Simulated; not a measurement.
# S8Sm4Se4, a composed functional: a self-consistent calculation at fixed positions

Program: an electronic-structure code (development build), plane waves with its own PAW datasets. The cell is a known structure type with other elements put in, at an estimated volume. It was generated, and needn't be a real material.

## Input

Lengths are in Å, energies in eV and positions fractional. Keys for the starting density, mixing and convergence are left out.

```yaml
crystal:
  lattice:
    - [6.795685, 0.0, 0.0]
    - [0.0, 7.46428, 0.0]
    - [-1.034217, 0.0, 7.043696]
  atoms:
    - { symbol: S, position: [0.57828, 0.27193, 0.0003] }
    - { symbol: S, position: [0.42172, 0.77193, 0.4997] }
    - { symbol: S, position: [0.42172, 0.72807, 0.9997] }
    - { symbol: S, position: [0.57828, 0.22807, 0.5003] }
    - { symbol: Sm, position: [0.30683, 0.05142, 0.19725] }
    - { symbol: Sm, position: [0.69317, 0.55142, 0.30275] }
    - { symbol: Sm, position: [0.69317, 0.94858, 0.80275] }
    - { symbol: Sm, position: [0.30683, 0.44858, 0.69725] }
    - { symbol: S, position: [0.08924, 0.38443, 0.28228] }
    - { symbol: S, position: [0.91076, 0.88443, 0.21772] }
    - { symbol: S, position: [0.91076, 0.61557, 0.71772] }
    - { symbol: S, position: [0.08924, 0.11557, 0.78228] }
    - { symbol: Se, position: [0.08809, 0.65574, 0.06171] }
    - { symbol: Se, position: [0.91191, 0.15574, 0.43829] }
    - { symbol: Se, position: [0.91191, 0.34426, 0.93829] }
    - { symbol: Se, position: [0.08809, 0.84426, 0.56171] }
kpoints:
  mp_grid: { grid: [3, 3, 3], shift: [0.5, 0.0, 0.0] }
magnetization:
  spin_polarized: false
scf:
  occupations: { method: fermi_dirac }
  lower_state_search: "off"
hamiltonian:
  pseudopotentials: { kind: paw }
  xc: { exchange: { pbe: 0.57, rpbe: 0.43 }, correlation: pbe }
basis:
  ecutwfc: 420
```

## Result

- Free energy: -62104.4070 eV per cell, -3881.5254 eV per atom (its zero depends on the PAW datasets)
- Energy extrapolated to zero smearing: -62102.7935 eV per cell
- Valence electrons: 176
- k-points at the start of the run: 10
- Spin: not polarised

Electrons near each atom are the smooth valence density's integral over a sphere (radii in Å: S 1.32, Sm 1.40, Se 1.40). The spheres may overlap, only waves up to 11 Å⁻¹ are summed, and the values aren't ionic charges.

| Atom | Electrons |
|---|---|
| S 1 | 5.34 |
| S 2 | 5.34 |
| S 3 | 5.34 |
| S 4 | 5.34 |
| Sm 5 | 13.61 |
| Sm 6 | 13.61 |
| Sm 7 | 13.61 |
| Sm 8 | 13.61 |
| S 9 | 5.34 |
| S 10 | 5.34 |
| S 11 | 5.34 |
| S 12 | 5.34 |
| Se 13 | 15.02 |
| Se 14 | 15.02 |
| Se 15 | 15.02 |
| Se 16 | 15.02 |

Long-wave Fourier components of the smooth valence density, as its integral over the cell times exp(-iG·r), in electrons:

| h k l | d, Å | Re | Im |
|---|---|---|---|
| 1 0 0 | 6.724 | 29.6 | 0.00 |
| 0 1 1 | 5.123 | -12.7 | 0.00 |
| 0 1 -1 | 5.123 | -12.7 | 0.00 |
| 1 1 0 | 4.996 | 11.3 | 0.00 |
| 1 -1 0 | 4.996 | -11.3 | 0.00 |
| 1 1 -1 | 4.300 | 2.57 | 0.00 |
| 1 -1 -1 | 4.300 | 2.57 | 0.00 |
| 1 1 1 | 3.882 | -47.2 | 0.00 |
| 1 -1 1 | 3.882 | -47.2 | 0.00 |
| 0 2 0 | 3.732 | 2.58 | 0.00 |
| 0 0 2 | 3.522 | 3.75 | 0.00 |
| 2 0 0 | 3.362 | 4.19 | 0.00 |
| 1 0 -2 | 3.325 | 54.0 | 0.00 |
| 0 2 1 | 3.298 | -25.7 | 0.00 |

This state isn't known to be the ground state.
